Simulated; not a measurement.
# Rh4Ti4, a composed functional: a self-consistent calculation at fixed positions

Program: an electronic-structure code (development build), plane waves with its own PAW datasets. The cell is strained, with displaced atoms. It was generated, and needn't be a real material.

## Input

Lengths are in Å, energies in eV and positions fractional. Keys for the starting density, mixing and convergence are left out.

```yaml
crystal:
  lattice:
    - [3.014416, -0.010081, -3.363743]
    - [-0.019411, 6.02846, 0.00067]
    - [3.020799, -0.00933, 3.369437]
  atoms:
    - { symbol: Rh, position: [0.985511, 0.010116, 0.012606] }
    - { symbol: Rh, position: [0.023966, 0.5618, 0.01229] }
    - { symbol: Rh, position: [0.485252, 0.971543, 0.473084] }
    - { symbol: Rh, position: [0.529283, 0.532536, 0.51567] }
    - { symbol: Ti, position: [0.958069, 0.259433, 0.539316] }
    - { symbol: Ti, position: [0.022541, 0.751707, 0.501666] }
    - { symbol: Ti, position: [0.527596, 0.238628, 0.946203] }
    - { symbol: Ti, position: [0.488658, 0.756819, 0.984607] }
kpoints:
  mp_grid: { grid: [4, 3, 4], shift: [0.0, 0.0, 0.0] }
magnetization:
  spin_polarized: false
scf:
  occupations: { method: tetrahedron }
  lower_state_search: "off"
hamiltonian:
  pseudopotentials: { kind: paw }
  xc:
    exchange: { pbe: { weight: 1.0, kappa: 0.997, mu: 0.1764 } }
    correlation: pbe
basis:
  ecutwfc: 420
```

## Result

- Free energy: -35447.7154 eV per cell, -4430.9644 eV per atom (its zero depends on the PAW datasets)
- Valence electrons: 116
- k-points at the start of the run: 26
- Spin: not polarised

Electrons near each atom are the smooth valence density's integral over a sphere (radii in Å: Rh 1.40, Ti 1.40). The spheres may overlap, only waves up to 11 Å⁻¹ are summed, and the values aren't ionic charges.

| Atom | Electrons |
|---|---|
| Rh 1 | 16.41 |
| Rh 2 | 16.44 |
| Rh 3 | 16.45 |
| Rh 4 | 16.44 |
| Ti 5 | 10.93 |
| Ti 6 | 11.27 |
| Ti 7 | 10.96 |
| Ti 8 | 11.28 |

Long-wave Fourier components of the smooth valence density, as its integral over the cell times exp(-iG·r), in electrons:

| h k l | d, Å | Re | Im |
|---|---|---|---|
| 0 1 0 | 6.028 | 1.85 | 10.5 |
| 0 0 1 | 4.498 | -0.10 | 3.33 |
| 1 0 0 | 4.490 | -0.18 | 2.50 |
| 0 1 -1 | 3.613 | -2.06 | 2.60 |
| 1 -1 0 | 3.609 | -6.49 | 0.14 |
| 0 1 1 | 3.597 | 6.55 | -3.78 |
| 1 1 0 | 3.592 | 5.30 | -1.26 |
| 1 0 -1 | 3.367 | 16.9 | 0.49 |
| 1 0 1 | 3.018 | 13.1 | -3.98 |
| 0 2 0 | 3.014 | 9.19 | -8.86 |
| 1 -1 -1 | 2.940 | 0.60 | -2.36 |
| 1 1 -1 | 2.939 | -0.16 | 8.51 |
| 1 -1 1 | 2.705 | 0.73 | 0.68 |
| 1 1 1 | 2.692 | 0.46 | 13.8 |

This state isn't known to be the ground state.
